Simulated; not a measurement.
# Os6O8, a composed functional: a self-consistent calculation at fixed positions

Program: an electronic-structure code (development build), plane waves with its own PAW datasets. The cell is a known structure type with other elements put in, at an estimated volume. It was generated, and needn't be a real material.

## Input

Lengths are in Å, energies in eV and positions fractional. Keys for the starting density, mixing and convergence are left out.

```yaml
crystal:
  lattice:
    - [0.0, 4.32984264, 4.32984264]
    - [4.32984264, 0.0, 4.32984264]
    - [4.32984264, 4.32984264, 0.0]
  atoms:
    - { symbol: Os, position: [0.0, 0.0, 0.0] }
    - { symbol: Os, position: [0.25, 0.25, 0.25] }
    - { symbol: Os, position: [0.625, 0.625, 0.625] }
    - { symbol: Os, position: [0.125, 0.625, 0.625] }
    - { symbol: Os, position: [0.625, 0.625, 0.125] }
    - { symbol: Os, position: [0.625, 0.125, 0.625] }
    - { symbol: O, position: [0.375, 0.375, 0.375] }
    - { symbol: O, position: [0.375, 0.875, 0.875] }
    - { symbol: O, position: [0.375, 0.375, 0.875] }
    - { symbol: O, position: [0.875, 0.375, 0.875] }
    - { symbol: O, position: [0.875, 0.375, 0.375] }
    - { symbol: O, position: [0.875, 0.875, 0.875] }
    - { symbol: O, position: [0.375, 0.875, 0.375] }
    - { symbol: O, position: [0.875, 0.875, 0.375] }
kpoints:
  mp_grid: { grid: [4, 4, 4], shift: [0.0, 0.0, 0.0] }
magnetization:
  spin_polarized: false
scf:
  occupations: { method: fermi_dirac }
  lower_state_search: "off"
hamiltonian:
  pseudopotentials: { kind: paw }
  xc: { exchange: pbe, correlation: pbe }
basis:
  ecutwfc: 420
```

## Result

- Free energy: -72822.1644 eV per cell, -5201.5832 eV per atom (its zero depends on the PAW datasets)
- Energy extrapolated to zero smearing: -72821.8928 eV per cell
- Valence electrons: 144
- k-points at the start of the run: 8
- Spin: not polarised

Electrons near each atom are the smooth valence density's integral over a sphere (radii in Å: Os 1.40, O 0.95). The spheres may overlap, only waves up to 11 Å⁻¹ are summed, and the values aren't ionic charges.

| Atom | Electrons |
|---|---|
| Os 1 | 15.74 |
| Os 2 | 15.74 |
| Os 3 | 14.85 |
| Os 4 | 14.85 |
| Os 5 | 14.85 |
| Os 6 | 14.85 |
| O 7 | 5.76 |
| O 8 | 5.76 |
| O 9 | 5.76 |
| O 10 | 5.76 |
| O 11 | 5.76 |
| O 12 | 5.76 |
| O 13 | 5.76 |
| O 14 | 5.76 |

Long-wave Fourier components of the smooth valence density, as its integral over the cell times exp(-iG·r), in electrons:

| h k l | d, Å | Re | Im |
|---|---|---|---|
| 0 0 1 | 5.000 | -5.36 | 5.36 |
| 0 1 0 | 5.000 | -5.36 | 5.36 |
| 1 0 0 | 5.000 | -5.36 | 5.36 |
| 1 1 1 | 5.000 | -5.36 | -5.36 |
| 0 1 -1 | 3.062 | 18.4 | 0.00 |
| 1 0 -1 | 3.062 | 18.4 | 0.00 |
| 1 1 2 | 3.062 | 18.4 | 0.00 |
| 1 2 1 | 3.062 | 18.4 | 0.00 |
| 1 -1 0 | 3.062 | 18.4 | 0.00 |
| 2 1 1 | 3.062 | 18.4 | 0.00 |
| 1 1 -1 | 2.611 | 18.8 | -18.8 |
| 1 2 0 | 2.611 | 18.8 | 18.8 |
| 2 1 0 | 2.611 | 18.8 | 18.8 |
| 2 2 1 | 2.611 | 18.8 | -18.8 |

This state isn't known to be the ground state.
